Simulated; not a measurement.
# Zr2Cu2Bi2, PBE: a self-consistent calculation at fixed positions

Program: an electronic-structure code (development build), plane waves with its own PAW datasets. The cell is a known structure type with other elements put in, at an estimated volume. It was generated, and needn't be a real material.

## Input

Lengths are in Å, energies in eV and positions fractional. Keys for the starting density, mixing and convergence are left out.

```yaml
crystal:
  lattice:
    - [4.45259, 0.0, 0.0]
    - [-2.226295, 3.856056, 0.0]
    - [0.0, 0.0, 7.743635]
  atoms:
    - { symbol: Zr, position: [0.0, 0.0, 0.0] }
    - { symbol: Zr, position: [0.0, 0.0, 0.5] }
    - { symbol: Cu, position: [0.3333, 0.6667, 0.25] }
    - { symbol: Cu, position: [0.6666, 0.3333, 0.75] }
    - { symbol: Bi, position: [0.3333, 0.6667, 0.75] }
    - { symbol: Bi, position: [0.6666, 0.3333, 0.25] }
kpoints:
  mp_grid: { grid: [5, 5, 3], shift: [0.0, 0.0, 0.0] }
magnetization:
  spin_polarized: false
scf:
  occupations: { method: fermi_dirac }
  lower_state_search: "off"
hamiltonian:
  pseudopotentials: { kind: paw }
  xc: pbe
basis:
  ecutwfc: 420
```

## Result

- Free energy: -46411.0648 eV per cell, -7735.1775 eV per atom (its zero depends on the PAW datasets)
- Energy extrapolated to zero smearing: -46411.0153 eV per cell
- Valence electrons: 92
- k-points at the start of the run: 18
- Spin: not polarised

Electrons near each atom are the smooth valence density's integral over a sphere (radii in Å: Zr 1.40, Cu 1.40, Bi 1.40). The spheres may overlap, only waves up to 11 Å⁻¹ are summed, and the values aren't ionic charges.

| Atom | Electrons |
|---|---|
| Zr 1 | 9.88 |
| Zr 2 | 9.88 |
| Cu 3 | 18.63 |
| Cu 4 | 18.63 |
| Bi 5 | 13.05 |
| Bi 6 | 13.05 |

Long-wave Fourier components of the smooth valence density, as its integral over the cell times exp(-iG·r), in electrons:

| h k l | d, Å | Re | Im |
|---|---|---|---|
| 0 0 2 | 3.872 | -36.9 | 0.00 |
| 1 0 0 | 3.856 | -11.0 | -0.01 |
| 1 -1 0 | 3.856 | -11.0 | -0.01 |
| 0 1 0 | 3.856 | -10.9 | 0.00 |
| 1 0 1 | 3.452 | -11.1 | 0.00 |
| 1 0 -1 | 3.452 | 11.1 | 0.00 |
| 1 -1 1 | 3.452 | 11.1 | 0.00 |
| 1 -1 -1 | 3.452 | -11.1 | 0.00 |
| 0 1 1 | 3.452 | 11.1 | 0.00 |
| 0 1 -1 | 3.452 | -11.1 | 0.00 |
| 1 0 2 | 2.732 | 31.3 | 0.01 |
| 1 0 -2 | 2.732 | 31.3 | 0.01 |
| 1 -1 2 | 2.732 | 31.3 | 0.01 |
| 1 -1 -2 | 2.732 | 31.3 | 0.01 |

This state isn't known to be the ground state.
